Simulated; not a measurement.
# AgRhCr4Te8, a composed functional: a self-consistent calculation at fixed positions

Program: an electronic-structure code (development build), plane waves with its own PAW datasets. The cell is a crystal's, with a point defect. It was generated, and needn't be a real material.

## Input

Lengths are in Å, energies in eV and positions fractional. Keys for the starting density, mixing and convergence are left out.

```yaml
crystal:
  lattice:
    - [-0.054107, 5.558585, 5.481127]
    - [5.501429, -0.142078, 5.569098]
    - [5.416053, 5.561181, -0.056702]
  atoms:
    - { symbol: Ag, position: [0.119582, 0.123655, 0.132561] }
    - { symbol: Rh, position: [0.875345, 0.880238, 0.878588] }
    - { symbol: Cr, position: [0.501254, 0.502719, 0.494096] }
    - { symbol: Cr, position: [0.995536, 0.496482, 0.503756] }
    - { symbol: Cr, position: [0.499498, 0.496959, 0.006082] }
    - { symbol: Cr, position: [0.490212, 0.998046, 0.510991] }
    - { symbol: Te, position: [0.26164, 0.265986, 0.260789] }
    - { symbol: Te, position: [0.288443, 0.733883, 0.73782] }
    - { symbol: Te, position: [0.258875, 0.259909, 0.718482] }
    - { symbol: Te, position: [0.735032, 0.284551, 0.746574] }
    - { symbol: Te, position: [0.710766, 0.257851, 0.267386] }
    - { symbol: Te, position: [0.739926, 0.734999, 0.743606] }
    - { symbol: Te, position: [0.253588, 0.71029, 0.271748] }
    - { symbol: Te, position: [0.730334, 0.736052, 0.282881] }
kpoints:
  mp_grid: { grid: [3, 3, 3], shift: [0.5, 0.0, 0.5] }
magnetization:
  spin_polarized: false
scf:
  occupations: { method: fermi_dirac, width: 0.0639 }
  lower_state_search: "off"
hamiltonian:
  pseudopotentials: { kind: paw }
  xc:
    exchange: { pbe: { weight: 1.0, kappa: 0.786, mu: 0.1111 } }
    correlation: lyp
basis:
  ecutwfc: 420
```

## Result

- Free energy: -82183.0335 eV per cell, -5870.2167 eV per atom (its zero depends on the PAW datasets)
- Energy extrapolated to zero smearing: -82182.8265 eV per cell
- Valence electrons: 220
- k-points at the start of the run: 14
- Spin: not polarised

Electrons near each atom are the smooth valence density's integral over a sphere (radii in Å: Ag 1.40, Rh 1.40, Cr 1.40, Te 1.40). The spheres may overlap, only waves up to 11 Å⁻¹ are summed, and the values aren't ionic charges.

| Atom | Electrons |
|---|---|
| Ag 1 | 18.23 |
| Rh 2 | 16.21 |
| Cr 3 | 13.48 |
| Cr 4 | 13.44 |
| Cr 5 | 13.46 |
| Cr 6 | 13.41 |
| Te 7 | 14.25 |
| Te 8 | 14.22 |
| Te 9 | 14.22 |
| Te 10 | 14.21 |
| Te 11 | 14.24 |
| Te 12 | 14.20 |
| Te 13 | 14.23 |
| Te 14 | 14.21 |

Long-wave Fourier components of the smooth valence density, as its integral over the cell times exp(-iG·r), in electrons:

| h k l | d, Å | Re | Im |
|---|---|---|---|
| 0 1 0 | 6.535 | -15.3 | -1.97 |
| 0 0 1 | 6.403 | -14.5 | -1.76 |
| 1 0 0 | 6.401 | -14.6 | -1.50 |
| 1 1 1 | 6.319 | 14.8 | -0.77 |
| 1 0 1 | 5.628 | 0.12 | 0.23 |
| 1 1 0 | 5.552 | 1.18 | -2.35 |
| 0 1 1 | 5.484 | 0.31 | -1.44 |
| 0 1 -1 | 4.004 | 29.8 | -1.69 |
| 1 -1 0 | 3.978 | 29.8 | 0.63 |
| 1 2 1 | 3.912 | -29.7 | -1.77 |
| 2 1 1 | 3.903 | -29.3 | -2.30 |
| 1 0 -1 | 3.892 | 29.4 | 2.47 |
| 1 1 2 | 3.880 | -28.8 | 3.99 |
| 1 -1 1 | 3.432 | 36.7 | -3.05 |

This state isn't known to be the ground state.
